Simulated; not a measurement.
# Ge2Fe2Dy, r2SCAN: a self-consistent calculation at fixed positions

Program: an electronic-structure code (development build), plane waves with its own PAW datasets. The cell is strained, with displaced atoms. It was generated, and needn't be a real material.

## Input

Lengths are in Å, energies in eV and positions fractional. Keys for the starting density, mixing and convergence are left out.

```yaml
crystal:
  lattice:
    - [0.164082, 4.064448, -0.10332]
    - [3.911193, 0.164082, 0.044998]
    - [1.978226, 2.25068, -5.231932]
  atoms:
    - { symbol: Ge, position: [0.361437, 0.367633, 0.249744] }
    - { symbol: Ge, position: [0.653793, 0.60796, 0.755965] }
    - { symbol: Fe, position: [0.763234, 0.201161, 0.504374], spin: 4.0 }
    - { symbol: Fe, position: [0.237771, 0.760651, 0.493702], spin: 4.0 }
    - { symbol: Dy, position: [0.988061, 0.952142, 0.987856], spin: 5.0 }
kpoints:
  mp_grid: { grid: [5, 5, 4], shift: [0.0, 0.5, 0.0] }
magnetization:
  spin_polarized: true
scf:
  occupations: { method: fermi_dirac }
hamiltonian:
  pseudopotentials: { kind: paw }
  xc: r2scan
basis:
  ecutwfc: 500
```

## Result

- Free energy: -28197.2524 eV per cell, -5639.4505 eV per atom (its zero depends on the PAW datasets)
- Energy extrapolated to zero smearing: -28197.1850 eV per cell
- Valence electrons: 80
- k-points at the start of the run: 51
- Spin: collinear
- Total spin moment of the cell: about 9.7 μB

Electrons near each atom are the smooth valence density's integral over a sphere (radii in Å: Ge 1.40, Fe 1.40, Dy 1.40). The spheres may overlap, only waves up to 11 Å⁻¹ are summed, and the values aren't ionic charges. The spin moments are the program's own, from other spheres that don't overlap.

| Atom | Electrons | Spin moment, μB |
|---|---|---|
| Ge 1 | 13.48 | -0.06 |
| Ge 2 | 13.51 | -0.06 |
| Fe 3 | 15.87 | 2.51 |
| Fe 4 | 15.92 | 2.46 |
| Dy 5 | 17.78 | 4.80 |

Long-wave Fourier components of the smooth valence density, as its integral over the cell times exp(-iG·r), in electrons:

| h k l | d, Å | Re | Im |
|---|---|---|---|
| 0 0 1 | 5.196 | -11.2 | 1.10 |
| 1 0 1 | 3.843 | -6.18 | 3.38 |
| 1 0 0 | 3.707 | 3.25 | 1.71 |
| 0 1 0 | 3.683 | 2.70 | 3.63 |
| 0 1 1 | 3.621 | -5.64 | 3.87 |
| 1 1 1 | 2.934 | 7.76 | 2.85 |
| 1 0 2 | 2.704 | 24.9 | 1.76 |
| 1 -1 0 | 2.700 | 8.55 | -2.28 |
| 0 1 -1 | 2.624 | 18.3 | 3.11 |
| 0 0 2 | 2.598 | 14.0 | 2.60 |
| 1 1 2 | 2.576 | 32.7 | 8.26 |
| 1 0 -1 | 2.566 | 23.8 | -0.42 |
| 0 1 2 | 2.557 | 24.7 | 5.66 |
| 1 1 0 | 2.534 | 28.6 | 6.36 |

This state isn't known to be the ground state. An open f shell has many self-consistent states, and a run often ends in a higher one.
